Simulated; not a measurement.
# O8Sb2H4Rb2, a composed functional: a self-consistent calculation at fixed positions

Program: an electronic-structure code (development build), plane waves with its own PAW datasets. The cell is a known structure type with other elements put in, at an estimated volume. It was generated, and needn't be a real material.

## Input

Lengths are in Å, energies in eV and positions fractional. Keys for the starting density, mixing and convergence are left out.

```yaml
crystal:
  lattice:
    - [0.0, 5.469509, 3.711599]
    - [0.0, -5.469509, 3.711599]
    - [5.535111, 0.0, -3.711599]
  atoms:
    - { symbol: O, position: [0.2758, 0.0476, 0.0566] }
    - { symbol: O, position: [0.991, 0.2192, 0.9434] }
    - { symbol: O, position: [0.9692, 0.241, 0.4434] }
    - { symbol: O, position: [0.7976, 0.5258, 0.5566] }
    - { symbol: Sb, position: [0.0, 0.0, 0.0] }
    - { symbol: Sb, position: [0.75, 0.25, 0.5] }
    - { symbol: H, position: [0.2784, 0.915, 0.9128] }
    - { symbol: H, position: [0.0022, 0.3656, 0.0872] }
    - { symbol: H, position: [0.1156, 0.2522, 0.5872] }
    - { symbol: H, position: [0.665, 0.5284, 0.4128] }
    - { symbol: Rb, position: [0.5165, 0.5165, 0.0] }
    - { symbol: Rb, position: [0.2665, 0.7665, 0.5] }
    - { symbol: O, position: [0.9748, 0.0312, 0.2292] }
    - { symbol: O, position: [0.802, 0.7456, 0.7708] }
    - { symbol: O, position: [0.4956, 0.052, 0.2708] }
    - { symbol: O, position: [0.7812, 0.2248, 0.7292] }
kpoints:
  mp_grid: { grid: [4, 4, 3], shift: [0.0, 0.0, 0.0] }
magnetization:
  spin_polarized: false
scf:
  occupations: { method: fermi_dirac }
  lower_state_search: "off"
hamiltonian:
  pseudopotentials: { kind: paw }
  xc: { exchange: { pbe: 0.8, rpw86: 0.2 }, correlation: pbe }
basis:
  ecutwfc: 420
```

## Result

- Free energy: -24107.6567 eV per cell, -1506.7285 eV per atom (its zero depends on the PAW datasets)
- Energy extrapolated to zero smearing: -24107.5990 eV per cell
- Valence electrons: 100
- k-points at the start of the run: 17
- Spin: not polarised

Electrons near each atom are the smooth valence density's integral over a sphere (radii in Å: O 0.95, Sb 1.40, H 0.66, Rb 1.40). The spheres may overlap, only waves up to 11 Å⁻¹ are summed, and the values aren't ionic charges.

| Atom | Electrons |
|---|---|
| O 1 | 6.14 |
| O 2 | 6.14 |
| O 3 | 6.14 |
| O 4 | 6.14 |
| Sb 5 | 18.20 |
| Sb 6 | 18.20 |
| H 7 | 0.81 |
| H 8 | 0.81 |
| H 9 | 0.81 |
| H 10 | 0.81 |
| Rb 11 | 7.46 |
| Rb 12 | 7.46 |
| O 13 | 6.18 |
| O 14 | 6.18 |
| O 15 | 6.18 |
| O 16 | 6.18 |

Long-wave Fourier components of the smooth valence density, as its integral over the cell times exp(-iG·r), in electrons:

| h k l | d, Å | Re | Im |
|---|---|---|---|
| 0 1 0 | 5.371 | 18.4 | -20.1 |
| 0 1 -1 | 5.371 | 20.1 | 18.4 |
| 1 0 0 | 5.371 | 20.1 | 18.4 |
| 1 0 -1 | 5.371 | 18.4 | -20.1 |
| 1 -1 1 | 3.890 | 35.8 | 0.00 |
| 1 -1 -1 | 3.890 | 35.8 | 0.00 |
| 0 1 1 | 3.163 | 10.6 | -5.91 |
| 0 1 -2 | 3.163 | -5.91 | -10.6 |
| 1 0 1 | 3.163 | -5.91 | -10.6 |
| 1 0 -2 | 3.163 | 10.6 | -5.91 |
| 1 -2 0 | 3.139 | -7.88 | -12.8 |
| 1 -2 1 | 3.139 | 12.8 | -7.88 |
| 2 -1 0 | 3.139 | 12.8 | 7.88 |
| 2 -1 -1 | 3.139 | -7.88 | 12.8 |

This state isn't known to be the ground state.
